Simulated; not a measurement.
# Li3CaPb2, a composed functional: a self-consistent calculation at fixed positions

Program: an electronic-structure code (development build), plane waves with its own PAW datasets. The cell is a known structure type with other elements put in, at an estimated volume, with no exact symmetry. It was generated, and needn't be a real material.

## Input

Lengths are in Å, energies in eV and positions fractional. Keys for the starting density, mixing and convergence are left out.

```yaml
crystal:
  lattice:
    - [2.33659622, 4.04983618, -0.00179244]
    - [-2.34198155, 4.05294467, -0.00274821]
    - [0.00152723, -0.00418936, 7.47341275]
  atoms:
    - { symbol: Li, position: [0.352585, 0.341462, 0.647634] }
    - { symbol: Li, position: [0.676963, 0.669439, 0.35888] }
    - { symbol: Li, position: [0.008265, 0.996862, 0.520495] }
    - { symbol: Ca, position: [0.057196, 0.944919, 0.053413] }
    - { symbol: Pb, position: [0.272468, 0.353081, 0.287883] }
    - { symbol: Pb, position: [0.728203, 0.610036, 0.750151] }
kpoints:
  mp_grid: { grid: [5, 5, 3], shift: [0.5, 0.0, 0.5] }
magnetization:
  spin_polarized: false
scf:
  occupations: { method: fermi_dirac, width: 0.1065 }
  lower_state_search: "off"
hamiltonian:
  pseudopotentials: { kind: paw }
  xc:
    exchange: { pbe: { weight: 1.0, kappa: 0.691, mu: 0.2038 } }
    correlation: { pbe: { weight: 1.0, beta: 0.0343 } }
basis:
  ecutwfc: 420
```

## Result

- Free energy: -26241.1221 eV per cell, -4373.5204 eV per atom (its zero depends on the PAW datasets)
- Energy extrapolated to zero smearing: -26241.0444 eV per cell
- Valence electrons: 47
- k-points at the start of the run: 38
- Spin: not polarised

Electrons near each atom are the smooth valence density's integral over a sphere (radii in Å: Li 1.40, Ca 1.40, Pb 1.40). The spheres may overlap, only waves up to 11 Å⁻¹ are summed, and the values aren't ionic charges.

| Atom | Electrons |
|---|---|
| Li 1 | 2.80 |
| Li 2 | 2.85 |
| Li 3 | 2.59 |
| Ca 4 | 8.41 |
| Pb 5 | 12.21 |
| Pb 6 | 12.10 |

Long-wave Fourier components of the smooth valence density, as its integral over the cell times exp(-iG·r), in electrons:

| h k l | d, Å | Re | Im |
|---|---|---|---|
| 0 0 1 | 7.473 | -0.62 | -2.17 |
| 0 1 0 | 4.054 | -6.97 | 0.90 |
| 1 1 0 | 4.051 | -4.92 | -1.24 |
| 1 0 0 | 4.049 | 3.67 | -2.36 |
| 0 0 2 | 3.737 | -11.2 | -0.32 |
| 0 1 -1 | 3.565 | 15.1 | 6.98 |
| 1 1 -1 | 3.563 | -4.12 | -1.50 |
| 0 1 1 | 3.562 | -2.82 | 0.12 |
| 1 0 -1 | 3.561 | 20.4 | 1.87 |
| 1 1 1 | 3.560 | 17.3 | -1.63 |
| 1 0 1 | 3.560 | -10.0 | -2.10 |
| 0 1 -2 | 2.749 | 14.1 | 7.20 |
| 1 1 -2 | 2.748 | 13.1 | 7.45 |
| 1 0 -2 | 2.746 | 8.68 | 1.51 |

This state isn't known to be the ground state.
